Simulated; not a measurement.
# YGe3B, HSE06: a self-consistent calculation at fixed positions

Program: an electronic-structure code (development build), plane waves with its own PAW datasets. The cell is a known structure type with other elements put in, then strained and with its atoms displaced. It was generated, and needn't be a real material.

## Input

Lengths are in Å, energies in eV and positions fractional. Keys for the starting density, mixing and convergence are left out.

```yaml
crystal:
  lattice:
    - [4.466177, 0.014836, 0.048658]
    - [0.014836, 4.340902, -0.038215]
    - [0.048658, -0.038215, 4.424738]
  atoms:
    - { symbol: "Y", position: [0.989156, 0.019216, 0.00234] }
    - { symbol: Ge, position: [0.996879, 0.501092, 0.500801] }
    - { symbol: Ge, position: [0.500181, 0.013469, 0.505101] }
    - { symbol: Ge, position: [0.499816, 0.491666, 0.000521] }
    - { symbol: B, position: [0.500586, 0.479753, 0.51123] }
kpoints:
  mp_grid: { grid: [3, 3, 3], shift: [0, 0, 0] }
magnetization:
  spin_polarized: false
scf:
  occupations: { method: fermi_dirac, width: 0.0155 }
hamiltonian:
  pseudopotentials: { kind: paw }
  xc: hse06
basis:
  ecutwfc: 420
```

## Result

The hybrid ran on the mesh above. Its free energy and density were then corrected to a 4×4×4 mesh, by adding the change that a PBE run showed between the two meshes.

- Free energy: -16892.5818 eV per cell, -3378.5164 eV per atom (its zero depends on the PAW datasets)
- Valence electrons: 56
- k-points at the start of the run: 14
- Spin: not polarised

Electrons near each atom are the smooth valence density's integral over a sphere (radii in Å: Y 1.40, Ge 1.40, B 1.15). The spheres may overlap, only waves up to 11 Å⁻¹ are summed, and the values aren't ionic charges.

| Atom | Electrons |
|---|---|
| Y 1 | 8.95 |
| Ge 2 | 13.10 |
| Ge 3 | 13.12 |
| Ge 4 | 13.08 |
| B 5 | 2.88 |

Long-wave Fourier components of the smooth valence density, as its integral over the cell times exp(-iG·r), in electrons:

| h k l | d, Å | Re | Im |
|---|---|---|---|
| 1 0 0 | 4.465 | -6.11 | 0.75 |
| 0 0 1 | 4.423 | -6.21 | 0.42 |
| 0 1 0 | 4.340 | -6.29 | -2.63 |
| 1 0 1 | 3.178 | -3.02 | -0.27 |
| 0 1 -1 | 3.126 | -3.10 | -0.33 |
| 1 1 0 | 3.123 | -3.05 | 1.14 |
| 1 0 -1 | 3.109 | -3.10 | 0.57 |
| 1 -1 0 | 3.101 | -3.18 | -0.75 |
| 0 1 1 | 3.071 | -3.07 | -0.09 |
| 1 -1 1 | 2.573 | 29.5 | 1.15 |
| 1 1 1 | 2.555 | 29.3 | -0.87 |
| 1 1 -1 | 2.548 | 29.3 | -0.21 |
| 1 -1 -1 | 2.507 | 28.8 | 1.76 |
| 2 0 0 | 2.233 | 28.0 | 0.77 |

This state isn't known to be the ground state.
